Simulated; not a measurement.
# Rh2Se4, HSE06: a self-consistent calculation at fixed positions

Program: an electronic-structure code (development build), plane waves with its own PAW datasets. The cell is a known structure type with other elements put in, then strained and with its atoms displaced. It was generated, and needn't be a real material.

## Input

Lengths are in Å, energies in eV and positions fractional. Keys for the starting density, mixing and convergence are left out.

```yaml
crystal:
  lattice:
    - [5.699157, -0.092235, 0.092322]
    - [-0.092235, 5.508691, -0.045191]
    - [0.063103, -0.030889, 3.904754]
  atoms:
    - { symbol: Rh, position: [0.01836, 0.985566, 0.983926], spin: 1.0 }
    - { symbol: Rh, position: [0.496654, 0.537154, 0.44514], spin: -1.0 }
    - { symbol: Se, position: [0.330383, 0.338493, 0.970144] }
    - { symbol: Se, position: [0.191581, 0.779289, 0.511973] }
    - { symbol: Se, position: [0.671521, 0.703393, 0.994879] }
    - { symbol: Se, position: [0.773271, 0.184702, 0.516045] }
kpoints:
  mp_grid: { grid: [2, 2, 3], shift: [0, 0, 0] }
magnetization:
  spin_polarized: true
scf:
  occupations: { method: fermi_dirac }
hamiltonian:
  pseudopotentials: { kind: paw }
  xc: hse06
basis:
  ecutwfc: 420
```

## Result

The hybrid ran on the mesh above. Its free energy and density were then corrected to a 3×3×5 mesh, by adding the change that a PBE run showed between the two meshes.

- Free energy: -34691.7249 eV per cell, -5781.9542 eV per atom (its zero depends on the PAW datasets)
- Valence electrons: 98
- k-points at the start of the run: 8
- Spin: collinear
- Total spin moment of the cell: about -1.6 μB

Electrons near each atom are the smooth valence density's integral over a sphere (radii in Å: Rh 1.40, Se 1.40). The spheres may overlap, only waves up to 11 Å⁻¹ are summed, and the values aren't ionic charges. The spin moments are the program's own, from other spheres that don't overlap.

| Atom | Electrons | Spin moment, μB |
|---|---|---|
| Rh 1 | 16.30 | -0.11 |
| Rh 2 | 16.88 | -0.24 |
| Se 3 | 15.14 | -0.09 |
| Se 4 | 15.23 | -0.20 |
| Se 5 | 15.26 | -0.24 |
| Se 6 | 14.89 | -0.15 |

Long-wave Fourier components of the smooth valence density, as its integral over the cell times exp(-iG·r), in electrons:

| h k l | d, Å | Re | Im |
|---|---|---|---|
| 1 0 0 | 5.695 | -6.44 | -1.13 |
| 0 1 0 | 5.506 | -2.90 | 7.07 |
| 1 -1 0 | 4.024 | 28.5 | 3.85 |
| 0 0 1 | 3.903 | 0.54 | 1.88 |
| 1 1 0 | 3.896 | 34.4 | 4.63 |
| 1 0 1 | 3.268 | 6.71 | 2.76 |
| 0 1 -1 | 3.207 | 3.35 | -5.09 |
| 1 0 -1 | 3.172 | 4.05 | -5.68 |
| 0 1 1 | 3.161 | 8.13 | 3.36 |
| 1 -1 1 | 2.850 | 39.6 | -3.63 |
| 2 0 0 | 2.847 | -8.83 | -5.74 |
| 1 1 1 | 2.772 | -33.8 | -2.93 |
| 1 -1 -1 | 2.756 | 37.2 | -0.35 |
| 0 2 0 | 2.753 | -10.9 | -2.98 |

This state isn't known to be the ground state.
